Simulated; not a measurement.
# Bi2O4BrEr, PBE: a self-consistent calculation at fixed positions

Program: an electronic-structure code (development build), plane waves with its own PAW datasets. The cell is strained, with displaced atoms. It was generated, and needn't be a real material.

## Input

Lengths are in Å, energies in eV and positions fractional. Keys for the starting density, mixing and convergence are left out.

```yaml
crystal:
  lattice:
    - [3.870247, -0.006594, -0.002173]
    - [-0.006594, 3.837063, 0.005658]
    - [-0.005148, 0.013401, 9.12785]
  atoms:
    - { symbol: Bi, position: [0.534774, 0.54487, 0.70129] }
    - { symbol: Bi, position: [0.465388, 0.521347, 0.273703] }
    - { symbol: O, position: [0.462674, 0.064782, 0.85545] }
    - { symbol: O, position: [0.972091, 0.503876, 0.840386] }
    - { symbol: O, position: [0.494152, 0.010561, 0.148465] }
    - { symbol: O, position: [0.033357, 0.458033, 0.170677] }
    - { symbol: Br, position: [0.003296, 0.014008, 0.521596] }
    - { symbol: Er, position: [0.020237, 0.057274, 0.95185] }
kpoints:
  mp_grid: { grid: [5, 5, 2], shift: [0.5, 0.0, 0.5] }
magnetization:
  spin_polarized: false
scf:
  occupations: { method: fermi_dirac }
  lower_state_search: "off"
hamiltonian:
  pseudopotentials: { kind: paw }
  xc: pbe
basis:
  ecutwfc: 420
```

## Result

- Free energy: -41933.8236 eV per cell, -5241.7279 eV per atom (its zero depends on the PAW datasets)
- Energy extrapolated to zero smearing: -41933.5167 eV per cell
- Valence electrons: 83
- k-points at the start of the run: 25
- Spin: not polarised

Electrons near each atom are the smooth valence density's integral over a sphere (radii in Å: Bi 1.40, O 0.95, Br 1.40, Er 1.40). The spheres may overlap, only waves up to 11 Å⁻¹ are summed, and the values aren't ionic charges.

| Atom | Electrons |
|---|---|
| Bi 1 | 12.68 |
| Bi 2 | 12.98 |
| O 3 | 5.76 |
| O 4 | 5.78 |
| O 5 | 5.60 |
| O 6 | 5.71 |
| Br 7 | 6.10 |
| Er 8 | 20.45 |

Long-wave Fourier components of the smooth valence density, as its integral over the cell times exp(-iG·r), in electrons:

| h k l | d, Å | Re | Im |
|---|---|---|---|
| 0 0 1 | 9.128 | 20.4 | 6.14 |
| 0 0 2 | 4.564 | -8.07 | 6.21 |
| 1 0 0 | 3.870 | 1.61 | -3.71 |
| 0 1 0 | 3.837 | 0.49 | -5.77 |
| 1 0 -1 | 3.565 | 18.7 | -8.62 |
| 1 0 1 | 3.562 | 10.6 | 2.61 |
| 0 1 1 | 3.541 | 16.1 | -2.73 |
| 0 1 -1 | 3.534 | 14.9 | -13.2 |
| 0 0 3 | 3.043 | -1.40 | 16.4 |
| 1 0 -2 | 2.953 | 24.0 | -10.6 |
| 1 0 2 | 2.950 | 27.5 | 8.88 |
| 0 1 2 | 2.941 | 33.0 | 2.10 |
| 0 1 -2 | 2.933 | 24.7 | -14.0 |
| 1 -1 0 | 2.729 | 13.8 | 4.30 |

This state isn't known to be the ground state.
